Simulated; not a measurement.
# Pr2Se6Tb2, r2SCAN: a self-consistent calculation at fixed positions

Program: an electronic-structure code (development build), plane waves with its own PAW datasets. The cell is a known structure type with other elements put in, at an estimated volume. It was generated, and needn't be a real material.

## Input

Lengths are in Å, energies in eV and positions fractional. Keys for the starting density, mixing and convergence are left out.

```yaml
crystal:
  lattice:
    - [4.06513666, 0.0, 0.0]
    - [2.03256833, -6.60767, 0.0]
    - [0.0, 0.0, -9.99072857]
  atoms:
    - { symbol: Pr, position: [0.74829, 0.50342, 0.75], spin: 2.0 }
    - { symbol: Pr, position: [0.25171, 0.49658, 0.25], spin: 2.0 }
    - { symbol: Se, position: [0.35599, 0.28802, 0.93736] }
    - { symbol: Se, position: [0.64401, 0.71198, 0.43736] }
    - { symbol: Se, position: [0.64401, 0.71198, 0.06264] }
    - { symbol: Se, position: [0.35599, 0.28802, 0.56264] }
    - { symbol: Tb, position: [0.0, 0.0, 0.0], spin: 6.0 }
    - { symbol: Tb, position: [0.0, 0.0, 0.5], spin: 6.0 }
    - { symbol: Se, position: [0.08671, 0.82658, 0.75] }
    - { symbol: Se, position: [0.91329, 0.17342, 0.25] }
kpoints:
  mp_grid: { grid: [5, 3, 2], shift: [0.5, 0.0, 0.0] }
magnetization:
  spin_polarized: true
scf:
  occupations: { method: fermi_dirac }
hamiltonian:
  pseudopotentials: { kind: paw }
  xc: r2scan
basis:
  ecutwfc: 500
```

## Result

- Free energy: -66702.1375 eV per cell, -6670.2137 eV per atom (its zero depends on the PAW datasets)
- Energy extrapolated to zero smearing: -66702.1048 eV per cell
- Valence electrons: 160
- k-points at the start of the run: 16
- Spin: collinear
- Total spin moment of the cell: about 16.1 μB

Electrons near each atom are the smooth valence density's integral over a sphere (radii in Å: Pr 1.40, Se 1.40, Tb 1.40). The spheres may overlap, only waves up to 11 Å⁻¹ are summed, and the values aren't ionic charges. The spin moments are the program's own, from other spheres that don't overlap.

| Atom | Electrons | Spin moment, μB |
|---|---|---|
| Pr 1 | 10.30 | 2.08 |
| Pr 2 | 10.30 | 2.08 |
| Se 3 | 15.14 | -0.03 |
| Se 4 | 15.14 | -0.03 |
| Se 5 | 15.14 | -0.03 |
| Se 6 | 15.14 | -0.03 |
| Tb 7 | 16.68 | 5.95 |
| Tb 8 | 16.68 | 5.95 |
| Se 9 | 15.24 | -0.03 |
| Se 10 | 15.24 | -0.03 |

Long-wave Fourier components of the smooth valence density, as its integral over the cell times exp(-iG·r), in electrons:

| h k l | d, Å | Re | Im |
|---|---|---|---|
| 0 1 0 | 6.608 | 12.0 | 0.00 |
| 0 1 1 | 5.511 | -4.47 | 0.00 |
| 0 1 -1 | 5.511 | 4.47 | 0.00 |
| 0 0 2 | 4.995 | 23.6 | 0.00 |
| 0 1 2 | 3.985 | 22.4 | 0.00 |
| 0 1 -2 | 3.985 | 22.4 | 0.00 |
| 1 0 0 | 3.885 | 17.2 | 0.00 |
| 1 1 0 | 3.885 | 17.2 | 0.00 |
| 1 0 1 | 3.621 | 13.5 | 0.00 |
| 1 0 -1 | 3.621 | -13.5 | 0.00 |
| 1 1 1 | 3.621 | -13.5 | 0.00 |
| 1 1 -1 | 3.621 | 13.5 | 0.00 |
| 0 2 0 | 3.304 | -17.4 | 0.00 |
| 0 2 1 | 3.137 | -25.9 | 0.00 |

This state isn't known to be the ground state. An open f shell has many self-consistent states, and a run often ends in a higher one.
